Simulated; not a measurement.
# ClHg, PBE: a self-consistent calculation at fixed positions

Program: an electronic-structure code (development build), plane waves with its own PAW datasets. The cell is a known structure type with other elements put in, then strained and with its atoms displaced. It was generated, and needn't be a real material.

## Input

Lengths are in Å, energies in eV and positions fractional. Keys for the starting density, mixing and convergence are left out.

```yaml
crystal:
  lattice:
    - [3.761956, -0.010007, -0.00092]
    - [-0.010007, 3.662706, -0.031998]
    - [-0.00092, -0.031998, 3.639474]
  atoms:
    - { symbol: Cl, position: [0.485662, 0.49875, 0.509535] }
    - { symbol: Hg, position: [0.013909, 0.023231, 0.007599] }
kpoints:
  mp_grid: { grid: [5, 5, 5], shift: [0.5, 0.0, 0.0] }
magnetization:
  spin_polarized: false
scf:
  occupations: { method: fermi_dirac, width: 0.0265 }
  lower_state_search: "off"
hamiltonian:
  pseudopotentials: { kind: paw }
  xc: pbe
basis:
  ecutwfc: 420
```

## Result

- Free energy: -14893.0977 eV per cell, -7446.5489 eV per atom (its zero depends on the PAW datasets)
- Energy extrapolated to zero smearing: -14893.0942 eV per cell
- Valence electrons: 27
- k-points at the start of the run: 63
- Spin: not polarised

Electrons near each atom are the smooth valence density's integral over a sphere (radii in Å: Cl 1.28, Hg 1.40). The spheres may overlap, only waves up to 11 Å⁻¹ are summed, and the values aren't ionic charges.

| Atom | Electrons |
|---|---|
| Cl 1 | 6.06 |
| Hg 2 | 18.35 |

Long-wave Fourier components of the smooth valence density, as the integral over the cell of the density times exp(-iG·r), in electrons:

| h k l | d, Å | Re | Im |
|---|---|---|---|
| 1 0 0 | 3.762 | 10.0 | -1.68 |
| 0 1 0 | 3.662 | 9.81 | -2.12 |
| 0 0 1 | 3.639 | 9.93 | -0.42 |
| 1 -1 0 | 2.631 | 13.9 | 0.88 |
| 1 1 0 | 2.617 | 13.5 | -2.28 |
| 1 0 -1 | 2.616 | 13.8 | -0.02 |
| 1 0 1 | 2.615 | 13.7 | -1.40 |
| 0 1 -1 | 2.604 | 13.7 | -0.89 |
| 0 1 1 | 2.559 | 13.2 | -2.21 |
| 1 -1 1 | 2.145 | 7.01 | 0.06 |
| 1 1 -1 | 2.138 | 6.86 | -1.86 |
| 1 -1 -1 | 2.120 | 6.89 | 0.68 |
| 1 1 1 | 2.112 | 6.55 | -2.43 |
| 2 0 0 | 1.881 | 8.02 | -1.03 |

This state isn't known to be the ground state.
